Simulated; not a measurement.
# Ge4Se4La2Ga2O4, PBE: a self-consistent calculation at fixed positions

Program: an electronic-structure code (development build), plane waves with its own PAW datasets. The cell is a stack of two films. It was generated, and needn't be a real material.

## Input

Lengths are in Å, energies in eV and positions fractional. Keys for the starting density, mixing and convergence are left out.

```yaml
crystal:
  lattice:
    - [4.227979, -0.003769, 0.004676]
    - [0.003275, -3.7278, -0.017099]
    - [0.021831, 0.091897, 20.120022]
  atoms:
    - { symbol: Ge, position: [0.14776, 0.014606, 0.068209] }
    - { symbol: Ge, position: [0.864977, 0.477533, 0.503226] }
    - { symbol: Ge, position: [0.596307, 0.487364, 0.223109] }
    - { symbol: Ge, position: [0.370422, 0.009062, 0.353557] }
    - { symbol: Se, position: [0.501996, 0.955213, 0.503183] }
    - { symbol: Se, position: [0.495953, 0.49974, 0.081137] }
    - { symbol: Se, position: [0.994574, 0.511008, 0.368676] }
    - { symbol: Se, position: [0.983995, 0.031763, 0.204034] }
    - { symbol: La, position: [0.519522, 0.865064, 0.640283] }
    - { symbol: La, position: [0.466162, 0.838176, 0.843458] }
    - { symbol: Ga, position: [0.01559, 0.294065, 0.738054] }
    - { symbol: Ga, position: [0.996221, 0.350147, 0.943699] }
    - { symbol: O, position: [0.470726, 0.362729, 0.735401] }
    - { symbol: O, position: [0.491825, 0.343791, 0.937612] }
    - { symbol: O, position: [0.999533, 0.344857, 0.636731] }
    - { symbol: O, position: [0.010777, 0.378881, 0.838409] }
kpoints:
  mp_grid: { grid: [4, 5, 1], shift: [0.0, 0.0, 0.0] }
magnetization:
  spin_polarized: false
scf:
  occupations: { method: fermi_dirac }
  lower_state_search: "off"
hamiltonian:
  pseudopotentials: { kind: paw }
  xc: pbe
basis:
  ecutwfc: 420
```

## Result

- Free energy: -61398.1877 eV per cell, -3837.3867 eV per atom (its zero depends on the PAW datasets)
- Energy extrapolated to zero smearing: -61398.1164 eV per cell
- Valence electrons: 192
- k-points at the start of the run: 11
- Spin: not polarised

Electrons near each atom are the smooth valence density's integral over a sphere (radii in Å: Ge 1.40, Se 1.40, La 1.40, Ga 1.40, O 0.95). The spheres may overlap, only waves up to 11 Å⁻¹ are summed, and the values aren't ionic charges.

| Atom | Electrons |
|---|---|
| Ge 1 | 12.82 |
| Ge 2 | 12.83 |
| Ge 3 | 12.67 |
| Ge 4 | 12.66 |
| Se 5 | 15.22 |
| Se 6 | 15.07 |
| Se 7 | 15.05 |
| Se 8 | 15.02 |
| La 9 | 8.15 |
| La 10 | 8.08 |
| Ga 11 | 12.33 |
| Ga 12 | 11.94 |
| O 13 | 5.62 |
| O 14 | 5.56 |
| O 15 | 5.55 |
| O 16 | 5.62 |

Long-wave Fourier components of the smooth valence density, as its integral over the cell times exp(-iG·r), in electrons:

| h k l | d, Å | Re | Im |
|---|---|---|---|
| 0 0 1 | 20.119 | -1.09 | -12.1 |
| 0 0 2 | 10.060 | 1.66 | -0.83 |
| 0 0 3 | 6.707 | -6.64 | -10.5 |
| 0 0 4 | 5.030 | 5.96 | 2.12 |
| 1 0 0 | 4.228 | 6.00 | -3.64 |
| 1 0 1 | 4.139 | 2.94 | -9.61 |
| 1 0 -1 | 4.136 | 2.78 | -14.6 |
| 0 0 5 | 4.024 | -14.2 | 6.84 |
| 1 0 2 | 3.901 | -3.99 | 9.59 |
| 1 0 -2 | 3.895 | -14.6 | -9.56 |
| 0 1 0 | 3.728 | -15.2 | -26.7 |
| 0 1 -1 | 3.671 | -20.5 | -5.29 |
| 0 1 1 | 3.659 | 6.32 | -21.3 |
| 1 0 3 | 3.580 | -11.5 | -19.5 |

This state isn't known to be the ground state.
